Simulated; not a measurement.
# O6Ca2Pt2, PBE: a self-consistent calculation at fixed positions

Program: an electronic-structure code (development build), plane waves with its own PAW datasets. The cell is strained, with displaced atoms. It was generated, and needn't be a real material.

## Input

Lengths are in Å, energies in eV and positions fractional. Keys for the starting density, mixing and convergence are left out.

```yaml
crystal:
  lattice:
    - [3.120444, -0.018429, -0.017059]
    - [1.589467, -4.907497, -0.050152]
    - [0.040122, -0.061694, -7.376848]
  atoms:
    - { symbol: O, position: [0.917329, 0.153453, 0.735595] }
    - { symbol: O, position: [0.112165, 0.834272, 0.25187] }
    - { symbol: Ca, position: [0.261796, 0.482316, 0.727468] }
    - { symbol: Ca, position: [0.729319, 0.499838, 0.273815] }
    - { symbol: O, position: [0.619835, 0.749057, 0.945163] }
    - { symbol: O, position: [0.366966, 0.260246, 0.447245] }
    - { symbol: O, position: [0.398869, 0.271856, 0.045582] }
    - { symbol: O, position: [0.628886, 0.754364, 0.543984] }
    - { symbol: Pt, position: [0.997371, 0.041547, 0.013286] }
    - { symbol: Pt, position: [0.054508, 0.019728, 0.503418] }
kpoints:
  mp_grid: { grid: [6, 4, 3], shift: [0.0, 0.0, 0.0] }
magnetization:
  spin_polarized: false
scf:
  occupations: { method: fermi_dirac, width: 0.0147 }
  lower_state_search: "off"
hamiltonian:
  pseudopotentials: { kind: paw }
  xc: pbe
basis:
  ecutwfc: 420
```

## Result

- Free energy: -32082.7496 eV per cell, -3208.2750 eV per atom (its zero depends on the PAW datasets)
- Energy extrapolated to zero smearing: -32082.7496 eV per cell
- Valence electrons: 92
- k-points at the start of the run: 38
- Spin: not polarised

Electrons near each atom are the smooth valence density's integral over a sphere (radii in Å: O 0.95, Ca 1.40, Pt 1.40). The spheres may overlap, only waves up to 11 Å⁻¹ are summed, and the values aren't ionic charges.

| Atom | Electrons |
|---|---|
| O 1 | 5.82 |
| O 2 | 5.70 |
| Ca 3 | 8.71 |
| Ca 4 | 8.79 |
| O 5 | 5.57 |
| O 6 | 5.82 |
| O 7 | 5.76 |
| O 8 | 5.73 |
| Pt 9 | 17.40 |
| Pt 10 | 17.89 |

Long-wave Fourier components of the smooth valence density, as the integral over the cell of the density times exp(-iG·r), in electrons:

| h k l | d, Å | Re | Im |
|---|---|---|---|
| 0 0 1 | 7.376 | -3.14 | -1.01 |
| 0 1 0 | 4.897 | 17.8 | -6.02 |
| 0 1 1 | 4.112 | 3.78 | -1.51 |
| 0 1 -1 | 4.049 | -2.13 | -1.35 |
| 0 0 2 | 3.688 | 18.3 | -2.36 |
| 1 1 0 | 2.983 | 16.9 | -6.91 |
| 0 1 2 | 2.970 | 24.1 | -6.11 |
| 1 0 0 | 2.963 | 13.7 | -3.67 |
| 0 1 -2 | 2.923 | 26.9 | -1.04 |
| 1 1 1 | 2.780 | -1.99 | 0.75 |
| 1 0 1 | 2.754 | 1.74 | 3.70 |
| 1 1 -1 | 2.751 | 4.84 | 4.68 |
| 1 0 -1 | 2.744 | -2.40 | 3.43 |
| 0 0 3 | 2.459 | 4.73 | -1.60 |

This state isn't known to be the ground state.
